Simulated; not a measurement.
# Mg2Cu4Ge2Se8, a composed functional: a self-consistent calculation at fixed positions

Program: an electronic-structure code (development build), plane waves with its own PAW datasets. The cell is a known structure type with other elements put in, at an estimated volume. It was generated, and needn't be a real material.

## Input

Lengths are in Å, energies in eV and positions fractional. Keys for the starting density, mixing and convergence are left out.

```yaml
crystal:
  lattice:
    - [7.958201, 0.0, 0.0]
    - [0.0, 6.788122, 0.0]
    - [0.0, 0.0, 6.485965]
  atoms:
    - { symbol: Mg, position: [0.0, 0.6609, 0.4996] }
    - { symbol: Mg, position: [0.5, 0.3391, 0.9996] }
    - { symbol: Cu, position: [0.25186, 0.17587, 0.49469] }
    - { symbol: Cu, position: [0.24814, 0.82413, 0.99469] }
    - { symbol: Cu, position: [0.74814, 0.17587, 0.49469] }
    - { symbol: Cu, position: [0.75186, 0.82413, 0.99469] }
    - { symbol: Ge, position: [0.0, 0.32461, 0.0008] }
    - { symbol: Ge, position: [0.5, 0.67539, 0.5008] }
    - { symbol: Se, position: [0.2345, 0.1606, 0.1266] }
    - { symbol: Se, position: [0.2655, 0.8394, 0.6266] }
    - { symbol: Se, position: [0.7655, 0.1606, 0.1266] }
    - { symbol: Se, position: [0.7345, 0.8394, 0.6266] }
    - { symbol: Se, position: [0.0, 0.3117, 0.6455] }
    - { symbol: Se, position: [0.5, 0.6883, 0.1455] }
    - { symbol: Se, position: [0.0, 0.6487, 0.1116] }
    - { symbol: Se, position: [0.5, 0.3513, 0.6116] }
kpoints:
  mp_grid: { grid: [3, 3, 3], shift: [0.5, 0.5, 0.0] }
magnetization:
  spin_polarized: false
scf:
  occupations: { method: fermi_dirac }
  lower_state_search: "off"
hamiltonian:
  pseudopotentials: { kind: paw }
  xc: { exchange: pbe, correlation: pbe }
basis:
  ecutwfc: 420
```

## Result

- Free energy: -82698.0245 eV per cell, -5168.6265 eV per atom (its zero depends on the PAW datasets)
- Energy extrapolated to zero smearing: -82698.0237 eV per cell
- Valence electrons: 252
- k-points at the start of the run: 8
- Spin: not polarised

Electrons near each atom are the smooth valence density's integral over a sphere (radii in Å: Mg 1.40, Cu 1.40, Ge 1.40, Se 1.40). The spheres may overlap, only waves up to 11 Å⁻¹ are summed, and the values aren't ionic charges.

| Atom | Electrons |
|---|---|
| Mg 1 | 9.04 |
| Mg 2 | 9.04 |
| Cu 3 | 18.60 |
| Cu 4 | 18.60 |
| Cu 5 | 18.60 |
| Cu 6 | 18.60 |
| Ge 7 | 13.27 |
| Ge 8 | 13.27 |
| Se 9 | 15.21 |
| Se 10 | 15.21 |
| Se 11 | 15.21 |
| Se 12 | 15.21 |
| Se 13 | 15.24 |
| Se 14 | 15.24 |
| Se 15 | 15.23 |
| Se 16 | 15.23 |

Long-wave Fourier components of the smooth valence density, as its integral over the cell times exp(-iG·r), in electrons:

| h k l | d, Å | Re | Im |
|---|---|---|---|
| 0 1 0 | 6.788 | 13.8 | 0.00 |
| 1 1 0 | 5.165 | 0.00 | -14.1 |
| 1 -1 0 | 5.165 | 0.00 | 14.1 |
| 1 0 1 | 5.028 | 15.6 | 0.08 |
| 1 0 -1 | 5.028 | 15.6 | -0.08 |
| 0 1 1 | 4.689 | -0.86 | 25.3 |
| 0 1 -1 | 4.689 | 0.86 | 25.3 |
| 1 1 1 | 4.040 | -5.02 | 0.30 |
| 1 1 -1 | 4.040 | -5.02 | -0.30 |
| 1 -1 1 | 4.040 | -5.02 | 0.30 |
| 1 -1 -1 | 4.040 | -5.02 | -0.30 |
| 2 0 0 | 3.979 | -26.2 | 0.00 |
| 2 1 0 | 3.433 | -92.5 | 0.00 |
| 2 -1 0 | 3.433 | -92.5 | 0.00 |

This state isn't known to be the ground state.
